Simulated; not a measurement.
# Co4Sb12, PBE: a self-consistent calculation at fixed positions

Program: an electronic-structure code (development build), plane waves with its own PAW datasets. The cell is a known structure type with other elements put in, then strained and with its atoms displaced. It was generated, and needn't be a real material.

## Input

Lengths are in Å, energies in eV and positions fractional. Keys for the starting density, mixing and convergence are left out.

```yaml
crystal:
  lattice:
    - [-4.174269, 4.295949, 4.460797]
    - [4.306961, -4.250448, 4.547988]
    - [4.451335, 4.527514, -4.415296]
  atoms:
    - { symbol: Co, position: [0.512785, 0.532718, 0.502061] }
    - { symbol: Co, position: [0.995195, 0.986238, 0.497631] }
    - { symbol: Co, position: [0.495218, 0.011869, 0.008219] }
    - { symbol: Co, position: [0.003572, 0.501547, 0.020154] }
    - { symbol: Sb, position: [0.495812, 0.13774, 0.347879] }
    - { symbol: Sb, position: [0.812073, 0.154521, 0.657163] }
    - { symbol: Sb, position: [0.488946, 0.846201, 0.651217] }
    - { symbol: Sb, position: [0.217545, 0.866181, 0.370646] }
    - { symbol: Sb, position: [0.35433, 0.496218, 0.150742] }
    - { symbol: Sb, position: [0.623224, 0.794436, 0.118796] }
    - { symbol: Sb, position: [0.668018, 0.540601, 0.896501] }
    - { symbol: Sb, position: [0.359455, 0.183427, 0.852944] }
    - { symbol: Sb, position: [0.12377, 0.348661, 0.495519] }
    - { symbol: Sb, position: [0.152509, 0.646794, 0.828949] }
    - { symbol: Sb, position: [0.815552, 0.641373, 0.462525] }
    - { symbol: Sb, position: [0.850006, 0.34514, 0.195042] }
kpoints:
  mp_grid: { grid: [3, 3, 3], shift: [0.5, 0.0, 0.5] }
magnetization:
  spin_polarized: false
scf:
  occupations: { method: cold, width: 0.0294 }
  lower_state_search: "off"
hamiltonian:
  pseudopotentials: { kind: paw }
  xc: pbe
basis:
  ecutwfc: 420
```

## Result

- Free energy: -98313.1849 eV per cell, -6144.5741 eV per atom (its zero depends on the PAW datasets)
- Energy extrapolated to zero smearing: -98313.1850 eV per cell
- Valence electrons: 248
- k-points at the start of the run: 14
- Spin: not polarised

Electrons near each atom are the smooth valence density's integral over a sphere (radii in Å: Co 1.39, Sb 1.40). The spheres may overlap, only waves up to 11 Å⁻¹ are summed, and the values aren't ionic charges.

| Atom | Electrons |
|---|---|
| Co 1 | 17.05 |
| Co 2 | 17.00 |
| Co 3 | 17.29 |
| Co 4 | 17.06 |
| Sb 5 | 13.34 |
| Sb 6 | 13.28 |
| Sb 7 | 13.44 |
| Sb 8 | 13.46 |
| Sb 9 | 13.37 |
| Sb 10 | 13.60 |
| Sb 11 | 13.46 |
| Sb 12 | 13.36 |
| Sb 13 | 13.30 |
| Sb 14 | 13.24 |
| Sb 15 | 13.36 |
| Sb 16 | 13.44 |

Long-wave Fourier components of the smooth valence density, as the integral over the cell of the density times exp(-iG·r), in electrons:

| h k l | d, Å | Re | Im |
|---|---|---|---|
| 0 0 1 | 6.410 | -11.1 | -6.79 |
| 0 1 0 | 6.367 | -15.6 | 6.05 |
| 1 0 0 | 6.325 | -20.6 | 1.72 |
| 0 1 -1 | 6.270 | -19.5 | -6.91 |
| 1 0 -1 | 6.183 | -21.0 | -0.95 |
| 1 -1 0 | 6.020 | -19.6 | 2.76 |
| 1 1 -1 | 4.503 | -42.6 | 4.98 |
| 1 -1 1 | 4.405 | -45.0 | -1.38 |
| 1 -1 -1 | 4.371 | -36.7 | -3.79 |
| 1 1 0 | 3.734 | -17.6 | -13.9 |
| 1 0 1 | 3.714 | -14.0 | 0.26 |
| 0 1 1 | 3.712 | -19.3 | 4.43 |
| 0 1 -2 | 3.654 | -11.0 | 9.17 |
| 1 1 -2 | 3.637 | -11.4 | -4.75 |

This state isn't known to be the ground state. Spin polarisation was switched off, and a magnetic state may lie much lower.
